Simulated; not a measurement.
# Ba2Cl2B2F7, PBE: a self-consistent calculation at fixed positions

Program: an electronic-structure code (development build), plane waves with its own PAW datasets. The cell is a crystal's, with a point defect. It was generated, and needn't be a real material.

## Input

Lengths are in Å, energies in eV and positions fractional. Keys for the starting density, mixing and convergence are left out.

```yaml
crystal:
  lattice:
    - [5.416039, 0.062183, -0.031053]
    - [0.111223, 9.394137, -0.104047]
    - [-0.028118, -0.052675, 4.603894]
  atoms:
    - { symbol: Ba, position: [0.983568, 0.691876, 0.969572] }
    - { symbol: Ba, position: [0.49376, 0.280359, 0.49066] }
    - { symbol: Cl, position: [0.482653, 0.534214, 0.004586] }
    - { symbol: Cl, position: [0.994924, 0.496146, 0.51734] }
    - { symbol: B, position: [0.49074, 0.866822, 0.384257] }
    - { symbol: B, position: [0.002189, 0.136934, 0.88393] }
    - { symbol: F, position: [0.482521, 0.847753, 0.077884] }
    - { symbol: F, position: [0.99343, 0.13543, 0.579903] }
    - { symbol: F, position: [0.293499, 0.794157, 0.478349] }
    - { symbol: F, position: [0.209389, 0.199858, 0.943579] }
    - { symbol: F, position: [0.76135, 0.205432, 0.955474] }
    - { symbol: F, position: [0.500074, 0.000238, 0.459358] }
    - { symbol: F, position: [0.994797, 0.984758, 0.97802] }
kpoints:
  mp_grid: { grid: [4, 2, 4], shift: [0.0, 0.0, 0.0] }
magnetization:
  spin_polarized: false
scf:
  occupations: { method: fermi_dirac, width: 0.0108 }
  lower_state_search: "off"
hamiltonian:
  pseudopotentials: { kind: paw }
  xc: pbe
basis:
  ecutwfc: 420
```

## Result

- Free energy: -20044.4519 eV per cell, -1541.8809 eV per atom (its zero depends on the PAW datasets)
- Energy extrapolated to zero smearing: -20044.4501 eV per cell
- Valence electrons: 89
- k-points at the start of the run: 20
- Spin: not polarised

Electrons near each atom are the smooth valence density's integral over a sphere (radii in Å: Ba 1.40, Cl 1.28, B 1.15, F 0.96). The spheres may overlap, only waves up to 11 Å⁻¹ are summed, and the values aren't ionic charges.

| Atom | Electrons |
|---|---|
| Ba 1 | 7.35 |
| Ba 2 | 7.29 |
| Cl 3 | 6.24 |
| Cl 4 | 6.27 |
| B 5 | 5.78 |
| B 6 | 5.88 |
| F 7 | 6.81 |
| F 8 | 6.85 |
| F 9 | 6.84 |
| F 10 | 6.91 |
| F 11 | 6.80 |
| F 12 | 6.90 |
| F 13 | 6.76 |

Long-wave Fourier components of the smooth valence density, as its integral over the cell times exp(-iG·r), in electrons:

| h k l | d, Å | Re | Im |
|---|---|---|---|
| 0 1 0 | 9.390 | 13.7 | -4.40 |
| 1 0 0 | 5.415 | 0.36 | -6.33 |
| 1 1 0 | 4.738 | 5.72 | -7.19 |
| 0 2 0 | 4.695 | -6.40 | -6.51 |
| 1 -1 0 | 4.644 | -6.67 | 3.98 |
| 0 0 1 | 4.603 | 5.78 | 3.63 |
| 0 1 -1 | 4.170 | -8.92 | 1.80 |
| 0 1 1 | 4.097 | 10.1 | 1.13 |
| 1 2 0 | 3.589 | 5.89 | -13.4 |
| 1 0 -1 | 3.527 | 7.70 | -6.97 |
| 1 -2 0 | 3.507 | -1.61 | 21.6 |
| 1 0 1 | 3.487 | 5.64 | 17.4 |
| 1 1 -1 | 3.337 | 8.82 | -4.25 |
| 0 2 -1 | 3.324 | -14.4 | -3.72 |

This state isn't known to be the ground state.
